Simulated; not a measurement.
# Cs2Gd2S4, PBE +U: a self-consistent calculation at fixed positions

Program: an electronic-structure code (development build), plane waves with its own PAW datasets. The cell matches entry 4004081 of the Crystallography Open Database, at 1.022 times its volume per atom.

## Input

Lengths are in Å, energies in eV and positions fractional. Keys for the starting density, mixing and convergence are left out.

```yaml
crystal:
  lattice:
    - [4.14666165, 2.39406653, 16.14172982]
    - [-2.07333083, 1.19703327, 8.07086491]
    - [0.0, -2.3940766, 8.07086491]
  atoms:
    - { symbol: Cs, position: [0.0, 0.0, 0.0] }
    - { symbol: Cs, position: [0.5, 0.0, 0.0] }
    - { symbol: Gd, position: [0.25, 0.5, 0.5], spin: 7.0 }
    - { symbol: Gd, position: [0.75, 0.5, 0.5], spin: -7.0 }
    - { symbol: S, position: [0.1168, 0.2336, 0.2336] }
    - { symbol: S, position: [0.6168, 0.2336, 0.2336] }
    - { symbol: S, position: [0.3832, 0.7664, 0.7664] }
    - { symbol: S, position: [0.8832, 0.7664, 0.7664] }
kpoints:
  mp_grid: { grid: [3, 5, 5], shift: [0.0, 0.5, 0.5] }
magnetization:
  spin_polarized: true
scf:
  occupations: { method: fermi_dirac, width: 0.0834 }
  lower_state_search: "off"
hamiltonian:
  pseudopotentials: { kind: paw }
  xc: pbe
  hubbard:
    projectors: all-electron-ortho-atomic
    sites: [{ species: Gd, l: f, u: 5.51, j: 0.64 }]
basis:
  ecutwfc: 420
```

## Result

- Free energy: -33628.2960 eV per cell, -4203.5370 eV per atom (its zero depends on the PAW datasets)
- Energy extrapolated to zero smearing: -33628.2960 eV per cell
- Valence electrons: 78
- k-points at the start of the run: 24
- Spin: collinear
- Total spin moment of the cell: about 0.0 μB

Electrons near each atom are the smooth valence density's integral over a sphere (radii in Å: Cs 1.40, Gd 1.40, S 1.32). The spheres may overlap, only waves up to 11 Å⁻¹ are summed, and the values aren't ionic charges. The spin moments are the program's own, from other spheres that don't overlap.

| Atom | Electrons | Spin moment, μB |
|---|---|---|
| Cs 1 | 6.72 | 0.00 |
| Cs 2 | 6.72 | 0.00 |
| Gd 3 | 15.52 | 7.00 |
| Gd 4 | 15.52 | -7.00 |
| S 5 | 5.33 | -0.01 |
| S 6 | 5.33 | 0.01 |
| S 7 | 5.33 | -0.01 |
| S 8 | 5.33 | 0.01 |

Long-wave Fourier components of the smooth valence density, as its integral over the cell times exp(-iG·r), in electrons:

| h k l | d, Å | Re | Im |
|---|---|---|---|
| 2 1 1 | 8.071 | -24.2 | 0.00 |
| 4 2 2 | 4.035 | 21.8 | 0.00 |
| 2 0 0 | 3.552 | -13.9 | 0.00 |
| 0 1 0 | 3.552 | -13.9 | 0.00 |
| 0 0 1 | 3.552 | -13.9 | 0.00 |
| 0 1 1 | 3.443 | 17.6 | 0.00 |
| 2 1 0 | 3.443 | 17.6 | 0.00 |
| 2 0 1 | 3.443 | 17.6 | 0.00 |
| 4 1 1 | 3.088 | 38.0 | 0.00 |
| 2 2 1 | 3.088 | 38.0 | 0.00 |
| 2 1 2 | 3.088 | 38.0 | 0.00 |
| 2 2 2 | 2.885 | -9.59 | 0.00 |
| 4 2 1 | 2.885 | -9.59 | 0.00 |
| 4 1 2 | 2.885 | -9.59 | 0.00 |

This state isn't known to be the ground state.
